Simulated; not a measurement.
# K8Zn7Sb8, a composed functional: a self-consistent calculation at fixed positions

Program: an electronic-structure code (development build), plane waves with its own PAW datasets. The cell is a crystal's, with a point defect. It was generated, and needn't be a real material.

## Input

Lengths are in Å, energies in eV and positions fractional. Keys for the starting density, mixing and convergence are left out.

```yaml
crystal:
  lattice:
    - [6.677375, 3.90951, 0.040996]
    - [-4.330922, 7.610028, -0.143241]
    - [0.130229, -0.11608, 10.182677]
  atoms:
    - { symbol: K, position: [0.011071, 0.987893, 0.980069] }
    - { symbol: K, position: [0.978442, 0.481491, 0.008943] }
    - { symbol: K, position: [0.480391, 0.240458, 0.975525] }
    - { symbol: K, position: [0.494279, 0.726223, 0.997648] }
    - { symbol: K, position: [0.997277, 0.986257, 0.514555] }
    - { symbol: K, position: [0.023787, 0.505232, 0.515695] }
    - { symbol: K, position: [0.509163, 0.259314, 0.493481] }
    - { symbol: K, position: [0.508426, 0.729366, 0.487076] }
    - { symbol: Zn, position: [0.156184, 0.234439, 0.73763] }
    - { symbol: Zn, position: [0.163061, 0.771549, 0.753026] }
    - { symbol: Zn, position: [0.690706, 0.989864, 0.726771] }
    - { symbol: Zn, position: [0.661464, 0.516831, 0.749496] }
    - { symbol: Zn, position: [0.330618, 0.999821, 0.274357] }
    - { symbol: Zn, position: [0.298, 0.482003, 0.258251] }
    - { symbol: Zn, position: [0.825642, 0.767064, 0.25277] }
    - { symbol: Sb, position: [0.174073, 0.246672, 0.264163] }
    - { symbol: Sb, position: [0.173886, 0.73625, 0.252823] }
    - { symbol: Sb, position: [0.636469, 0.008778, 0.251236] }
    - { symbol: Sb, position: [0.68796, 0.501303, 0.27093] }
    - { symbol: Sb, position: [0.368274, 0.013457, 0.754548] }
    - { symbol: Sb, position: [0.340004, 0.504116, 0.74538] }
    - { symbol: Sb, position: [0.794148, 0.228331, 0.740693] }
    - { symbol: Sb, position: [0.813302, 0.776587, 0.726032] }
kpoints:
  mp_grid: { grid: [3, 2, 2], shift: [0.5, 0.0, 0.5] }
magnetization:
  spin_polarized: false
scf:
  occupations: { method: fermi_dirac }
  lower_state_search: "off"
hamiltonian:
  pseudopotentials: { kind: paw }
  xc: { exchange: { rpw86: 0.34, pbe: 0.66 }, correlation: vwn5 }
basis:
  ecutwfc: 420
```

## Result

- Free energy: -88542.3283 eV per cell, -3849.6664 eV per atom (its zero depends on the PAW datasets)
- Energy extrapolated to zero smearing: -88542.2478 eV per cell
- Valence electrons: 276
- k-points at the start of the run: 6
- Spin: not polarised

Electrons near each atom are the smooth valence density's integral over a sphere (radii in Å: K 1.40, Zn 1.40, Sb 1.40). The spheres may overlap, only waves up to 11 Å⁻¹ are summed, and the values aren't ionic charges.

| Atom | Electrons |
|---|---|
| K 1 | 7.85 |
| K 2 | 7.84 |
| K 3 | 7.88 |
| K 4 | 7.86 |
| K 5 | 7.88 |
| K 6 | 7.87 |
| K 7 | 7.89 |
| K 8 | 7.89 |
| Zn 9 | 11.22 |
| Zn 10 | 11.22 |
| Zn 11 | 12.14 |
| Zn 12 | 11.33 |
| Zn 13 | 11.51 |
| Zn 14 | 11.54 |
| Zn 15 | 11.30 |
| Sb 16 | 13.37 |
| Sb 17 | 13.33 |
| Sb 18 | 13.27 |
| Sb 19 | 13.17 |
| Sb 20 | 13.37 |
| Sb 21 | 13.31 |
| Sb 22 | 13.40 |
| Sb 23 | 13.61 |

Long-wave Fourier components of the smooth valence density, as the integral over the cell of the density times exp(-iG·r), in electrons:

| h k l | d, Å | Re | Im |
|---|---|---|---|
| 0 0 1 | 10.178 | -11.6 | 14.0 |
| 0 1 0 | 8.752 | 4.96 | 10.8 |
| 1 0 0 | 7.737 | -10.9 | -7.54 |
| 0 1 -1 | 6.746 | -9.35 | -8.21 |
| 0 1 1 | 6.531 | 9.31 | 6.92 |
| 1 0 1 | 6.192 | -15.4 | -1.33 |
| 1 0 -1 | 6.127 | 15.8 | -3.94 |
| 1 1 0 | 5.833 | -12.6 | 10.9 |
| 1 -1 0 | 5.761 | 11.3 | -3.07 |
| 1 1 -1 | 5.091 | 1.37 | -20.7 |
| 0 0 2 | 5.089 | -114 | 3.54 |
| 1 -1 1 | 5.079 | -9.64 | -1.46 |
| 1 1 1 | 5.032 | 1.97 | 14.1 |
| 1 -1 -1 | 4.951 | 3.34 | -1.86 |

This state isn't known to be the ground state.
